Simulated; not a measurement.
# MnTi2S4, a composed functional: a self-consistent calculation at fixed positions

Program: an electronic-structure code (development build), plane waves with its own PAW datasets. The cell is a known structure type with other elements put in, at an estimated volume. It was generated, and needn't be a real material.

## Input

Lengths are in Å, energies in eV and positions fractional. Keys for the starting density, mixing and convergence are left out.

```yaml
crystal:
  lattice:
    - [0.0, 3.4445596, 0.0]
    - [5.96609372, 0.0, 0.0]
    - [-2.97259392, 1.7222803, -5.98713025]
  atoms:
    - { symbol: Mn, position: [0.0, 0.0, 0.0] }
    - { symbol: Ti, position: [0.25, 0.75, 0.5] }
    - { symbol: Ti, position: [0.75, 0.25, 0.5] }
    - { symbol: S, position: [0.375, 0.95833, 0.25] }
    - { symbol: S, position: [0.625, 0.04167, 0.75] }
    - { symbol: S, position: [0.875, 0.45833, 0.25] }
    - { symbol: S, position: [0.125, 0.54167, 0.75] }
kpoints:
  mp_grid: { grid: [5, 4, 3], shift: [0.5, 0.0, 0.0] }
magnetization:
  spin_polarized: false
scf:
  occupations: { method: fermi_dirac }
  lower_state_search: "off"
hamiltonian:
  pseudopotentials: { kind: paw }
  xc: { exchange: { b88: 0.46, rpbe: 0.54 }, correlation: pbe }
basis:
  ecutwfc: 420
```

## Result

- Free energy: -12542.8900 eV per cell, -1791.8414 eV per atom (its zero depends on the PAW datasets)
- Energy extrapolated to zero smearing: -12542.7703 eV per cell
- Valence electrons: 63
- k-points at the start of the run: 31
- Spin: not polarised

Electrons near each atom are the smooth valence density's integral over a sphere (radii in Å: Mn 1.40, Ti 1.40, S 1.32). The spheres may overlap, only waves up to 11 Å⁻¹ are summed, and the values aren't ionic charges.

| Atom | Electrons |
|---|---|
| Mn 1 | 14.41 |
| Ti 2 | 10.98 |
| Ti 3 | 10.98 |
| S 4 | 5.46 |
| S 5 | 5.46 |
| S 6 | 5.38 |
| S 7 | 5.38 |

Long-wave Fourier components of the smooth valence density, as the integral over the cell of the density times exp(-iG·r), in electrons:

| h k l | d, Å | Re | Im |
|---|---|---|---|
| 0 0 1 | 5.987 | -7.07 | 0.00 |
| 0 1 0 | 5.344 | 13.0 | 0.00 |
| 0 1 -1 | 5.336 | 13.1 | 0.00 |
| 0 1 1 | 3.320 | 10.9 | 0.00 |
| 0 1 -2 | 3.315 | 10.9 | 0.00 |
| 1 0 0 | 3.310 | 11.0 | 0.00 |
| 1 0 1 | 3.310 | 11.0 | 0.00 |
| 0 0 2 | 2.994 | 14.3 | 0.00 |
| 1 1 0 | 2.983 | 19.6 | 0.00 |
| 1 -1 1 | 2.983 | 19.6 | 0.00 |
| 0 2 -1 | 2.983 | 19.6 | 0.00 |
| 0 2 0 | 2.672 | 3.71 | 0.00 |
| 1 1 1 | 2.671 | -10.7 | 0.00 |
| 1 -1 0 | 2.671 | -10.7 | 0.00 |

This state isn't known to be the ground state. Spin polarisation was switched off, and a magnetic state may lie much lower.
